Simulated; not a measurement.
# Sm2Se6Yb2, a composed functional: a self-consistent calculation at fixed positions

Program: an electronic-structure code (development build), plane waves with its own PAW datasets. The cell is strained, with displaced atoms. It was generated, and needn't be a real material.

## Input

Lengths are in Å, energies in eV and positions fractional. Keys for the starting density, mixing and convergence are left out.

```yaml
crystal:
  lattice:
    - [4.105414, 0.068798, 0.049049]
    - [1.939947, -6.749189, -0.003746]
    - [-0.121573, -0.042752, -9.74635]
  atoms:
    - { symbol: Sm, position: [0.741947, 0.497426, 0.749801] }
    - { symbol: Sm, position: [0.264675, 0.489873, 0.24989] }
    - { symbol: Se, position: [0.360509, 0.285567, 0.931254] }
    - { symbol: Se, position: [0.633725, 0.716513, 0.437815] }
    - { symbol: Se, position: [0.635509, 0.713238, 0.073393] }
    - { symbol: Se, position: [0.346122, 0.287219, 0.566] }
    - { symbol: Se, position: [0.100839, 0.829832, 0.751235] }
    - { symbol: Se, position: [0.915383, 0.175617, 0.254267] }
    - { symbol: Yb, position: [4.5e-05, 0.001803, 0.000141] }
    - { symbol: Yb, position: [0.020604, 0.990715, 0.49907] }
kpoints:
  mp_grid: { grid: [5, 3, 2], shift: [0.5, 0.5, 0.5] }
magnetization:
  spin_polarized: false
scf:
  occupations: { method: fermi_dirac, width: 0.063 }
  lower_state_search: "off"
hamiltonian:
  pseudopotentials: { kind: paw }
  xc: { exchange: { pbe: 0.73, b88: 0.27 }, correlation: pbe }
basis:
  ecutwfc: 420
```

## Result

- Free energy: -76952.0464 eV per cell, -7695.2046 eV per atom (its zero depends on the PAW datasets)
- Energy extrapolated to zero smearing: -76951.6380 eV per cell
- Valence electrons: 176
- k-points at the start of the run: 15
- Spin: not polarised

Electrons near each atom are the smooth valence density's integral over a sphere (radii in Å: Sm 1.40, Se 1.40, Yb 1.40). The spheres may overlap, only waves up to 11 Å⁻¹ are summed, and the values aren't ionic charges.

| Atom | Electrons |
|---|---|
| Sm 1 | 13.56 |
| Sm 2 | 13.56 |
| Se 3 | 15.02 |
| Se 4 | 15.02 |
| Se 5 | 15.00 |
| Se 6 | 15.01 |
| Se 7 | 15.11 |
| Se 8 | 15.13 |
| Yb 9 | 22.01 |
| Yb 10 | 22.06 |

Long-wave Fourier components of the smooth valence density, as its integral over the cell times exp(-iG·r), in electrons:

| h k l | d, Å | Re | Im |
|---|---|---|---|
| 0 0 1 | 9.744 | -0.87 | -0.21 |
| 0 1 0 | 6.781 | 16.8 | -0.25 |
| 0 1 1 | 5.587 | -3.07 | -1.21 |
| 0 1 -1 | 5.545 | 2.87 | -1.62 |
| 0 0 2 | 4.872 | 24.9 | 0.14 |
| 0 1 2 | 3.971 | 41.5 | 2.96 |
| 1 0 0 | 3.964 | 24.8 | -4.70 |
| 0 1 -2 | 3.942 | 37.7 | 0.71 |
| 1 1 0 | 3.891 | 29.4 | -4.10 |
| 1 0 -1 | 3.705 | -9.26 | 2.37 |
| 1 1 -1 | 3.640 | 8.39 | 1.49 |
| 1 0 1 | 3.639 | 8.32 | 2.83 |
| 1 1 1 | 3.588 | -6.63 | 2.61 |
| 0 2 0 | 3.390 | -1.59 | 4.00 |

This state isn't known to be the ground state.
